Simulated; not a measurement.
# Sr2F12Pb2, r2SCAN: a self-consistent calculation at fixed positions

Program: an electronic-structure code (development build), plane waves with its own PAW datasets. The cell is strained, with displaced atoms. It was generated, and needn't be a real material.

## Input

Lengths are in Å, energies in eV and positions fractional. Keys for the starting density, mixing and convergence are left out.

```yaml
crystal:
  lattice:
    - [5.200211, 0.104523, 0.023303]
    - [0.104523, 5.358201, 0.057779]
    - [0.040077, 0.099366, 8.736424]
  atoms:
    - { symbol: Sr, position: [0.982798, 0.996931, 0.996796] }
    - { symbol: Sr, position: [0.992286, 0.000734, 0.501592] }
    - { symbol: F, position: [0.1915, 0.190953, 0.255759] }
    - { symbol: F, position: [0.799976, 0.189617, 0.756402] }
    - { symbol: F, position: [0.795205, 0.797226, 0.258051] }
    - { symbol: F, position: [0.209652, 0.799461, 0.74926] }
    - { symbol: F, position: [0.815251, 0.795868, 0.748489] }
    - { symbol: F, position: [0.188127, 0.79849, 0.243435] }
    - { symbol: F, position: [0.210608, 0.197469, 0.751368] }
    - { symbol: F, position: [0.800613, 0.190377, 0.257014] }
    - { symbol: F, position: [0.990584, 0.503171, 0.487061] }
    - { symbol: F, position: [0.511535, 0.008102, 0.994833] }
    - { symbol: F, position: [0.496242, 0.514409, 0.996549] }
    - { symbol: F, position: [0.515038, 0.513818, 0.497601] }
    - { symbol: Pb, position: [0.500162, 0.514404, 0.251211] }
    - { symbol: Pb, position: [0.487392, 0.508556, 0.756862] }
kpoints:
  mp_grid: { grid: [4, 4, 2], shift: [0.0, 0.5, 0.5] }
magnetization:
  spin_polarized: false
scf:
  occupations: { method: fermi_dirac, width: 0.137 }
  lower_state_search: "off"
hamiltonian:
  pseudopotentials: { kind: paw }
  xc: r2scan
basis:
  ecutwfc: 500
```

## Result

- Free energy: -40673.1757 eV per cell, -2542.0735 eV per atom (its zero depends on the PAW datasets)
- Energy extrapolated to zero smearing: -40673.0488 eV per cell
- Valence electrons: 132
- k-points at the start of the run: 16
- Spin: not polarised

Electrons near each atom are the smooth valence density's integral over a sphere (radii in Å: Sr 1.40, F 0.96, Pb 1.40). The spheres may overlap, only waves up to 11 Å⁻¹ are summed, and the values aren't ionic charges.

| Atom | Electrons |
|---|---|
| Sr 1 | 7.96 |
| Sr 2 | 7.94 |
| F 3 | 6.64 |
| F 4 | 6.67 |
| F 5 | 6.68 |
| F 6 | 6.71 |
| F 7 | 6.67 |
| F 8 | 6.68 |
| F 9 | 6.67 |
| F 10 | 6.66 |
| F 11 | 6.64 |
| F 12 | 6.67 |
| F 13 | 6.73 |
| F 14 | 6.70 |
| Pb 15 | 11.76 |
| Pb 16 | 11.81 |

Long-wave Fourier components of the smooth valence density, as the integral over the cell of the density times exp(-iG·r), in electrons:

| h k l | d, Å | Re | Im |
|---|---|---|---|
| 0 0 1 | 8.735 | 0.08 | -0.03 |
| 0 1 0 | 5.354 | -2.85 | 3.09 |
| 1 0 0 | 5.197 | -3.44 | 1.54 |
| 0 1 1 | 4.610 | 13.2 | 0.44 |
| 0 1 -1 | 4.521 | 12.3 | -0.88 |
| 1 0 1 | 4.483 | -12.1 | -2.06 |
| 1 0 -1 | 4.450 | -15.1 | 0.57 |
| 0 0 2 | 4.367 | -31.9 | 4.59 |
| 1 1 0 | 3.805 | 33.9 | 0.19 |
| 1 -1 0 | 3.658 | 33.3 | 2.49 |
| 1 1 1 | 3.516 | -0.60 | 2.40 |
| 1 1 -1 | 3.461 | 2.52 | 1.69 |
| 0 1 2 | 3.421 | 1.89 | -1.91 |
| 1 -1 -1 | 3.385 | -0.67 | 1.41 |

This state isn't known to be the ground state.
